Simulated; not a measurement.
# F6NaMnCs2, a composed functional: a self-consistent calculation at fixed positions

Program: an electronic-structure code (development build), plane waves with its own PAW datasets. The cell is strained, with displaced atoms. It was generated, and needn't be a real material.

## Input

Lengths are in Å, energies in eV and positions fractional. Keys for the starting density, mixing and convergence are left out.

```yaml
crystal:
  lattice:
    - [-0.127601, 4.380278, 4.515786]
    - [4.320775, 0.016849, 4.371337]
    - [4.400763, 4.315817, -0.06314]
  atoms:
    - { symbol: F, position: [0.79363, 0.216265, 0.20359] }
    - { symbol: F, position: [0.217937, 0.788612, 0.209664] }
    - { symbol: F, position: [0.213195, 0.777083, 0.787526] }
    - { symbol: F, position: [0.778718, 0.219177, 0.7854] }
    - { symbol: F, position: [0.214481, 0.227308, 0.784413] }
    - { symbol: F, position: [0.786861, 0.786885, 0.21016] }
    - { symbol: Na, position: [0.492633, 0.491328, 0.505187] }
    - { symbol: Mn, position: [0.988896, 0.001544, 0.015413] }
    - { symbol: Cs, position: [0.245115, 0.240484, 0.255506] }
    - { symbol: Cs, position: [0.751932, 0.753255, 0.747276] }
kpoints:
  mp_grid: { grid: [4, 4, 4], shift: [0.0, 0.5, 0.0] }
magnetization:
  spin_polarized: false
scf:
  occupations: { method: gaussian, width: 0.0218 }
  lower_state_search: "off"
hamiltonian:
  pseudopotentials: { kind: paw }
  xc:
    exchange: { pbe: { weight: 1.0, kappa: 1.264, mu: 0.2572 } }
    correlation: pbe
basis:
  ecutwfc: 420
```

## Result

- Free energy: -21731.4686 eV per cell, -2173.1469 eV per atom (its zero depends on the PAW datasets)
- Energy extrapolated to zero smearing: -21731.4575 eV per cell
- Valence electrons: 84
- k-points at the start of the run: 32
- Spin: not polarised

Electrons near each atom are the smooth valence density's integral over a sphere (radii in Å: F 0.96, Na 1.40, Mn 1.40, Cs 1.40). The spheres may overlap, only waves up to 11 Å⁻¹ are summed, and the values aren't ionic charges.

| Atom | Electrons |
|---|---|
| F 1 | 6.77 |
| F 2 | 6.75 |
| F 3 | 6.71 |
| F 4 | 6.73 |
| F 5 | 6.71 |
| F 6 | 6.73 |
| Na 7 | 8.18 |
| Mn 8 | 15.72 |
| Cs 9 | 6.73 |
| Cs 10 | 6.73 |

Long-wave Fourier components of the smooth valence density, as its integral over the cell times exp(-iG·r), in electrons:

| h k l | d, Å | Re | Im |
|---|---|---|---|
| 1 0 0 | 5.222 | 14.0 | 0.40 |
| 0 0 1 | 5.121 | 14.2 | -0.66 |
| 1 1 1 | 5.028 | 12.3 | -0.95 |
| 0 1 0 | 5.003 | 13.1 | -0.66 |
| 1 1 0 | 4.471 | 22.9 | 1.58 |
| 0 1 1 | 4.421 | 23.1 | -2.27 |
| 1 0 1 | 4.339 | 23.1 | -0.29 |
| 1 0 -1 | 3.219 | 15.3 | 3.09 |
| 2 1 1 | 3.142 | 14.3 | 1.64 |
| 1 -1 0 | 3.113 | 14.4 | 1.24 |
| 0 1 -1 | 3.086 | 14.3 | 2.64 |
| 1 1 2 | 3.081 | 14.4 | -1.97 |
| 1 2 1 | 3.073 | 13.7 | 0.64 |
| 2 1 0 | 2.737 | 1.54 | 0.56 |

This state isn't known to be the ground state.
